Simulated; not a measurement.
# Co2C2S2, LDA +U: a self-consistent calculation at fixed positions

Program: an electronic-structure code (development build), plane waves with its own PAW datasets. The cell is a known structure type with other elements put in, at an estimated volume. It was generated, and needn't be a real material.

## Input

Lengths are in Å, energies in eV and positions fractional. Keys for the starting density, mixing and convergence are left out.

```yaml
crystal:
  lattice:
    - [0.0, 0.0, 4.27162622]
    - [3.10811707, 0.0, 0.0]
    - [1.55405803, 5.3700454, -2.13581361]
  atoms:
    - { symbol: Co, position: [0.6232, 0.8768, 0.2464] }
    - { symbol: Co, position: [0.3768, 0.1232, 0.7536] }
    - { symbol: C, position: [0.235, 0.5, 0.0] }
    - { symbol: C, position: [0.765, 0.5, 0.0] }
    - { symbol: S, position: [0.212, 0.788, 0.424] }
    - { symbol: S, position: [0.788, 0.212, 0.576] }
kpoints:
  mp_grid: { grid: [5, 6, 4], shift: [0.5, 0.5, 0.0] }
magnetization:
  spin_polarized: false
scf:
  occupations: { method: methfessel_paxton, width: 0.14 }
  lower_state_search: "off"
hamiltonian:
  pseudopotentials: { kind: paw }
  xc: lda
  hubbard:
    projectors: all-electron-ortho-atomic
    sites: [{ species: Co, l: d, u_eff: 1.54 }]
basis:
  ecutwfc: 420
```

## Result

- Free energy: -12341.1213 eV per cell, -2056.8536 eV per atom (its zero depends on the PAW datasets)
- Energy extrapolated to zero smearing: -12341.1215 eV per cell
- Valence electrons: 54
- k-points at the start of the run: 60
- Spin: not polarised

Electrons near each atom are the smooth valence density's integral over a sphere (radii in Å: Co 1.39, C 1.06, S 1.32). The spheres may overlap, only waves up to 11 Å⁻¹ are summed, and the values aren't ionic charges.

| Atom | Electrons |
|---|---|
| Co 1 | 16.97 |
| Co 2 | 16.97 |
| C 3 | 3.26 |
| C 4 | 3.26 |
| S 5 | 5.33 |
| S 6 | 5.33 |

Eigenvalues of the Hubbard occupation matrices (for one spin):

- Co 1 3d: 0.63 0.77 0.78 0.81 0.91
- Co 2 3d: 0.63 0.77 0.78 0.81 0.91

Long-wave Fourier components of the smooth valence density, as its integral over the cell times exp(-iG·r), in electrons:

| h k l | d, Å | Re | Im |
|---|---|---|---|
| 0 0 1 | 5.370 | -0.77 | 0.00 |
| 1 0 0 | 3.969 | -17.9 | 0.00 |
| 1 0 -1 | 3.969 | -17.9 | 0.00 |
| 0 1 0 | 2.986 | 14.8 | 0.00 |
| 0 1 1 | 2.986 | 14.8 | 0.00 |
| 1 0 1 | 2.744 | 14.0 | 0.00 |
| 1 0 -2 | 2.744 | 14.0 | 0.00 |
| 0 0 2 | 2.685 | -17.5 | 0.00 |
| 1 1 0 | 2.513 | -19.5 | 0.00 |
| 1 -1 -1 | 2.513 | -19.5 | 0.00 |
| 0 1 2 | 2.347 | -19.7 | 0.00 |
| 0 1 -1 | 2.347 | -19.7 | 0.00 |
| 1 1 -1 | 2.276 | -3.04 | 0.00 |
| 1 1 1 | 2.276 | -3.04 | 0.00 |

This state isn't known to be the ground state.
